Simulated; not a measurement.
# Ge2MgMo2, r2SCAN: a self-consistent calculation at fixed positions

Program: an electronic-structure code (development build), plane waves with its own PAW datasets. The cell is a known structure type with other elements put in, at an estimated volume. It was generated, and needn't be a real material.

## Input

Lengths are in Å, energies in eV and positions fractional. Keys for the starting density, mixing and convergence are left out.

```yaml
crystal:
  lattice:
    - [0.0, 4.053264, 0.0]
    - [4.053264, 0.0, 0.0]
    - [2.026632, 2.026632, -4.728808]
  atoms:
    - { symbol: Ge, position: [0.375, 0.375, 0.25] }
    - { symbol: Ge, position: [0.625, 0.625, 0.75] }
    - { symbol: Mg, position: [0.0, 0.0, 0.0] }
    - { symbol: Mo, position: [0.75, 0.25, 0.5] }
    - { symbol: Mo, position: [0.25, 0.75, 0.5] }
kpoints:
  mp_grid: { grid: [5, 5, 4], shift: [0.5, 0.5, 0.5] }
magnetization:
  spin_polarized: false
scf:
  occupations: { method: fermi_dirac }
  lower_state_search: "off"
hamiltonian:
  pseudopotentials: { kind: paw }
  xc: r2scan
basis:
  ecutwfc: 500
```

## Result

- Free energy: -20464.6777 eV per cell, -4092.9355 eV per atom (its zero depends on the PAW datasets)
- Energy extrapolated to zero smearing: -20464.6122 eV per cell
- Valence electrons: 66
- k-points at the start of the run: 30
- Spin: not polarised

Electrons near each atom are the smooth valence density's integral over a sphere (radii in Å: Ge 1.40, Mg 1.40, Mo 1.40). The spheres may overlap, only waves up to 11 Å⁻¹ are summed, and the values aren't ionic charges.

| Atom | Electrons |
|---|---|
| Ge 1 | 14.03 |
| Ge 2 | 14.03 |
| Mg 3 | 8.93 |
| Mo 4 | 13.13 |
| Mo 5 | 13.13 |

Long-wave Fourier components of the smooth valence density, as its integral over the cell times exp(-iG·r), in electrons:

| h k l | d, Å | Re | Im |
|---|---|---|---|
| 0 0 1 | 4.729 | -13.4 | 0.00 |
| 0 1 0 | 3.725 | -7.64 | 0.00 |
| 0 1 1 | 3.725 | -7.64 | 0.00 |
| 1 0 0 | 3.725 | -7.64 | 0.00 |
| 1 0 1 | 3.725 | -7.64 | 0.00 |
| 1 1 1 | 2.866 | 11.1 | 0.00 |
| 1 -1 0 | 2.866 | 11.1 | 0.00 |
| 0 1 2 | 2.489 | 18.7 | 0.00 |
| 0 1 -1 | 2.489 | 18.7 | 0.00 |
| 1 0 2 | 2.489 | 18.7 | 0.00 |
| 1 0 -1 | 2.489 | 18.7 | 0.00 |
| 1 1 0 | 2.451 | 18.5 | 0.00 |
| 1 1 2 | 2.451 | 18.5 | 0.00 |
| 1 -1 1 | 2.451 | 18.5 | 0.00 |

This state isn't known to be the ground state.
